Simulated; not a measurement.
# CdMgGa2O6, HSE06: a self-consistent calculation at fixed positions

Program: an electronic-structure code (development build), plane waves with its own PAW datasets. The cell is a known structure type with other elements put in, then strained and with its atoms displaced. It was generated, and needn't be a real material.

## Input

Lengths are in Å, energies in eV and positions fractional. Keys for the starting density, mixing and convergence are left out.

```yaml
crystal:
  lattice:
    - [2.495005, 4.361169, -0.09494]
    - [-2.417862, 4.31663, -0.069451]
    - [-0.053533, -2.996187, 5.567272]
  atoms:
    - { symbol: Cd, position: [0.998437, 0.005271, 0.993075] }
    - { symbol: Mg, position: [0.516555, 0.489304, 0.498494] }
    - { symbol: Ga, position: [0.249753, 0.227895, 0.727824] }
    - { symbol: Ga, position: [0.757996, 0.752407, 0.279674] }
    - { symbol: O, position: [0.749133, 0.760781, 0.822511] }
    - { symbol: O, position: [0.306425, 0.760575, 0.827057] }
    - { symbol: O, position: [0.756804, 0.314529, 0.82837] }
    - { symbol: O, position: [0.235483, 0.235236, 0.174908] }
    - { symbol: O, position: [0.702702, 0.218349, 0.162457] }
    - { symbol: O, position: [0.234527, 0.685559, 0.164577] }
kpoints:
  mp_grid: { grid: [3, 3, 2], shift: [0, 0, 0] }
magnetization:
  spin_polarized: false
scf:
  occupations: { method: fermi_dirac, width: 0.0177 }
hamiltonian:
  pseudopotentials: { kind: paw }
  xc: hse06
basis:
  ecutwfc: 420
```

## Result

The hybrid ran on the mesh above. Its free energy and density were then corrected to a 4×5×3 mesh, by adding the change that a PBE run showed between the two meshes.

- Free energy: -21130.9213 eV per cell, -2113.0921 eV per atom (its zero depends on the PAW datasets)
- Valence electrons: 92
- k-points at the start of the run: 10
- Spin: not polarised

Electrons near each atom are the smooth valence density's integral over a sphere (radii in Å: Cd 1.40, Mg 1.40, Ga 1.40, O 0.95). The spheres may overlap, only waves up to 11 Å⁻¹ are summed, and the values aren't ionic charges.

| Atom | Electrons |
|---|---|
| Cd 1 | 21.35 |
| Mg 2 | 9.08 |
| Ga 3 | 11.39 |
| Ga 4 | 11.40 |
| O 5 | 5.63 |
| O 6 | 5.64 |
| O 7 | 5.68 |
| O 8 | 5.70 |
| O 9 | 5.66 |
| O 10 | 5.62 |

Long-wave Fourier components of the smooth valence density, as its integral over the cell times exp(-iG·r), in electrons:

| h k l | d, Å | Re | Im |
|---|---|---|---|
| 0 0 1 | 5.509 | 21.0 | 1.07 |
| 1 1 -1 | 4.233 | 6.60 | -0.78 |
| 1 0 0 | 4.140 | 6.19 | 1.11 |
| 0 1 0 | 4.099 | 7.42 | -0.83 |
| 1 0 -1 | 3.863 | 11.5 | -0.37 |
| 0 1 -1 | 3.789 | 11.6 | -1.84 |
| 1 1 0 | 3.782 | 11.0 | -1.40 |
| 1 1 -2 | 3.049 | 28.8 | 0.27 |
| 0 1 1 | 2.945 | 28.0 | 0.56 |
| 1 0 1 | 2.942 | 28.1 | -1.58 |
| 0 0 2 | 2.755 | -10.9 | 1.39 |
| 1 0 -2 | 2.657 | 18.1 | 0.56 |
| 0 1 -2 | 2.620 | 16.9 | -1.12 |
| 1 1 1 | 2.582 | 18.4 | 1.00 |

This state isn't known to be the ground state.
